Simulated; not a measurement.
# In2FeMo6, PBE +U: a self-consistent calculation at fixed positions

Program: an electronic-structure code (development build), plane waves with its own PAW datasets. The cell is a known structure type with other elements put in, at an estimated volume. It was generated, and needn't be a real material.

## Input

Lengths are in Å, energies in eV and positions fractional. Keys for the starting density, mixing and convergence are left out.

```yaml
crystal:
  lattice:
    - [3.568407, 6.180658, 0.0]
    - [-3.568407, 6.180658, 0.0]
    - [0.0, 0.0, 3.640319]
  atoms:
    - { symbol: In, position: [0.3333, 0.3334, 0.0] }
    - { symbol: In, position: [0.6667, 0.6666, 0.0] }
    - { symbol: Fe, position: [0.0, 0.0, 0.5] }
    - { symbol: Mo, position: [0.599, 0.401, 0.5] }
    - { symbol: Mo, position: [0.401, 0.0, 0.5] }
    - { symbol: Mo, position: [0.0, 0.599, 0.5] }
    - { symbol: Mo, position: [0.24, 0.76, 0.0] }
    - { symbol: Mo, position: [0.76, 0.0, 0.0] }
    - { symbol: Mo, position: [0.0, 0.24, 0.0] }
kpoints:
  mp_grid: { grid: [3, 3, 5], shift: [0.0, 0.0, 0.0] }
magnetization:
  spin_polarized: false
scf:
  occupations: { method: methfessel_paxton, width: 0.0244 }
  lower_state_search: "off"
hamiltonian:
  pseudopotentials: { kind: paw }
  xc: pbe
  hubbard:
    projectors: all-electron-ortho-atomic
    sites:
      - { species: Fe, l: d, u: 4.29, j: 0.87 }
      - { species: Mo, l: d, u: 4.1, j: 0.48 }
basis:
  ecutwfc: 420
```

## Result

- Free energy: -45377.3303 eV per cell, -5041.9256 eV per atom (its zero depends on the PAW datasets)
- Energy extrapolated to zero smearing: -45377.3307 eV per cell
- Valence electrons: 126
- k-points at the start of the run: 12
- Spin: not polarised

Electrons near each atom are the smooth valence density's integral over a sphere (radii in Å: In 1.40, Fe 1.40, Mo 1.40). The spheres may overlap, only waves up to 11 Å⁻¹ are summed, and the values aren't ionic charges.

| Atom | Electrons |
|---|---|
| In 1 | 11.89 |
| In 2 | 11.89 |
| Fe 3 | 16.31 |
| Mo 4 | 12.39 |
| Mo 5 | 12.39 |
| Mo 6 | 12.39 |
| Mo 7 | 12.54 |
| Mo 8 | 12.54 |
| Mo 9 | 12.54 |

Eigenvalues of the Hubbard occupation matrices (for one spin):

- Fe 3 3d: 0.57 0.66 0.66 0.78 0.78
- Mo 4 4d: 0.28 0.44 0.54 0.70 0.71
- Mo 5 4d: 0.28 0.44 0.54 0.70 0.71
- Mo 6 4d: 0.28 0.44 0.54 0.70 0.71
- Mo 7 4d: 0.42 0.50 0.52 0.56 0.64
- Mo 8 4d: 0.42 0.50 0.52 0.56 0.64
- Mo 9 4d: 0.42 0.50 0.52 0.56 0.64

Long-wave Fourier components of the smooth valence density, as its integral over the cell times exp(-iG·r), in electrons:

| h k l | d, Å | Re | Im |
|---|---|---|---|
| 0 1 0 | 6.181 | 9.50 | 0.00 |
| 1 1 0 | 6.181 | 9.51 | 0.00 |
| 1 0 0 | 6.181 | 9.51 | 0.00 |
| 0 0 1 | 3.640 | 4.96 | 0.00 |
| 1 2 0 | 3.568 | 10.3 | -2.19 |
| 1 -1 0 | 3.568 | 10.3 | -2.19 |
| 2 1 0 | 3.568 | 10.3 | 2.19 |
| 0 1 1 | 3.137 | -5.58 | 0.00 |
| 0 1 -1 | 3.137 | -5.58 | 0.00 |
| 1 0 1 | 3.137 | -5.57 | 0.00 |
| 1 0 -1 | 3.137 | -5.57 | 0.00 |
| 1 1 1 | 3.137 | -5.57 | 0.00 |
| 1 1 -1 | 3.137 | -5.57 | 0.00 |
| 0 2 0 | 3.090 | 9.11 | 0.00 |

This state isn't known to be the ground state.
